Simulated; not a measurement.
# Ta2Pt3O6, PBE: a self-consistent calculation at fixed positions

Program: an electronic-structure code (development build), plane waves with its own PAW datasets. The cell is a crystal's, with a point defect. It was generated, and needn't be a real material.

## Input

Lengths are in Å, energies in eV and positions fractional. Keys for the starting density, mixing and convergence are left out.

```yaml
crystal:
  lattice:
    - [4.232173, -0.003568, 0.141955]
    - [-0.00834, 9.645959, -0.066841]
    - [0.113209, -0.022805, 3.29801]
  atoms:
    - { symbol: Ta, position: [0.248402, 0.244207, 0.344286] }
    - { symbol: Ta, position: [0.756583, 0.754396, 0.633443] }
    - { symbol: Pt, position: [0.739307, 0.082207, 0.821367] }
    - { symbol: Pt, position: [0.745076, 0.416299, 0.818295] }
    - { symbol: Pt, position: [0.23938, 0.913735, 0.164904] }
    - { symbol: O, position: [0.757515, 0.251675, 0.460666] }
    - { symbol: O, position: [0.254871, 0.748547, 0.534783] }
    - { symbol: O, position: [0.259658, 0.091595, 0.877855] }
    - { symbol: O, position: [0.257845, 0.402989, 0.873533] }
    - { symbol: O, position: [0.747244, 0.905948, 0.135527] }
    - { symbol: O, position: [0.736414, 0.597943, 0.140539] }
kpoints:
  mp_grid: { grid: [4, 2, 6], shift: [0.5, 0.0, 0.0] }
magnetization:
  spin_polarized: false
scf:
  occupations: { method: fermi_dirac }
  lower_state_search: "off"
hamiltonian:
  pseudopotentials: { kind: paw }
  xc: pbe
basis:
  ecutwfc: 420
```

## Result

- Free energy: -60829.7497 eV per cell, -5529.9772 eV per atom (its zero depends on the PAW datasets)
- Energy extrapolated to zero smearing: -60829.6570 eV per cell
- Valence electrons: 116
- k-points at the start of the run: 24
- Spin: not polarised

Electrons near each atom are the smooth valence density's integral over a sphere (radii in Å: Ta 1.40, Pt 1.40, O 0.95). The spheres may overlap, only waves up to 11 Å⁻¹ are summed, and the values aren't ionic charges.

| Atom | Electrons |
|---|---|
| Ta 1 | 11.17 |
| Ta 2 | 11.03 |
| Pt 3 | 17.39 |
| Pt 4 | 17.23 |
| Pt 5 | 17.40 |
| O 6 | 5.81 |
| O 7 | 5.69 |
| O 8 | 5.82 |
| O 9 | 5.64 |
| O 10 | 5.79 |
| O 11 | 5.62 |

Long-wave Fourier components of the smooth valence density, as its integral over the cell times exp(-iG·r), in electrons:

| h k l | d, Å | Re | Im |
|---|---|---|---|
| 0 1 0 | 9.645 | 15.4 | -8.04 |
| 0 2 0 | 4.823 | -0.20 | 12.8 |
| 1 0 0 | 4.225 | -0.95 | 13.6 |
| 1 -1 0 | 3.871 | -1.65 | -12.1 |
| 1 1 0 | 3.868 | 2.81 | -10.2 |
| 0 0 1 | 3.292 | 10.7 | 9.64 |
| 0 3 0 | 3.215 | -0.55 | -11.5 |
| 1 -2 0 | 3.179 | -10.1 | 4.61 |
| 1 2 0 | 3.176 | 8.09 | 7.38 |
| 0 1 -1 | 3.129 | -4.78 | 5.34 |
| 0 1 1 | 3.103 | 14.8 | -11.1 |
| 0 2 -1 | 2.737 | 18.9 | -1.19 |
| 0 2 1 | 2.702 | 31.3 | 9.85 |
| 1 0 1 | 2.687 | -21.8 | 0.90 |

This state isn't known to be the ground state.
